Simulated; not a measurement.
# S, a composed functional: a self-consistent calculation at fixed positions

Program: an electronic-structure code (development build), plane waves with its own PAW datasets. The system is an isolated atom, molecule or cluster in a periodic box.

## Input

Lengths are in Å, energies in eV and positions fractional. Keys for the starting density, mixing and convergence are left out.

```yaml
crystal:
  lattice:
    - [9.079858, 0.0, 0.0]
    - [0.0, 9.548198, 0.0]
    - [0.0, 0.0, 9.586749]
  atoms:
    - { symbol: S, position: [0.5, 0.5, 0.5], spin: 2.0 }
kpoints:
  mp_grid: { grid: [1, 1, 1], shift: [0.0, 0.0, 0.0] }
magnetization:
  spin_polarized: true
scf:
  occupations: { method: fermi_dirac }
hamiltonian:
  pseudopotentials: { kind: paw }
  xc: { exchange: r2scan, correlation: pbesol }
basis:
  ecutwfc: 500
```

## Result

- Free energy: -905.5174 eV per cell, -905.5174 eV per atom (its zero depends on the PAW datasets)
- Energy extrapolated to zero smearing: -905.5167 eV per cell
- Valence electrons: 6
- k-points at the start of the run: 1 (the crystal's symmetry wasn't imposed)
- Spin: collinear
- Total spin moment of the cell: about 2.0 μB

Electrons near each atom are the smooth valence density's integral over a sphere (radii in Å: S 1.32). The spheres may overlap, only waves up to 11 Å⁻¹ are summed, and the values aren't ionic charges. The spin moments are the program's own, from other spheres that don't overlap.

| Atom | Electrons | Spin moment, μB |
|---|---|---|
| S 1 | 4.73 | 2.00 |

Long-wave Fourier components of the smooth valence density, as its integral over the cell times exp(-iG·r), in electrons:

| h k l | d, Å | Re | Im |
|---|---|---|---|
| 0 0 1 | 9.587 | -5.53 | 0.00 |
| 0 1 0 | 9.548 | -5.47 | 0.00 |
| 1 0 0 | 9.080 | -5.42 | 0.00 |
| 0 1 1 | 6.765 | 5.04 | 0.00 |
| 0 1 -1 | 6.765 | 5.04 | 0.00 |
| 1 0 1 | 6.592 | 5.00 | 0.00 |
| 1 0 -1 | 6.592 | 5.00 | 0.00 |
| 1 1 0 | 6.580 | 4.83 | 0.00 |
| 1 -1 0 | 6.580 | 5.05 | 0.00 |
| 1 1 1 | 5.425 | -4.46 | 0.00 |
| 1 1 -1 | 5.425 | -4.46 | 0.00 |
| 1 -1 1 | 5.425 | -4.66 | 0.00 |
| 1 -1 -1 | 5.425 | -4.66 | 0.00 |
| 0 0 2 | 4.793 | 4.35 | 0.00 |

This state isn't known to be the ground state.
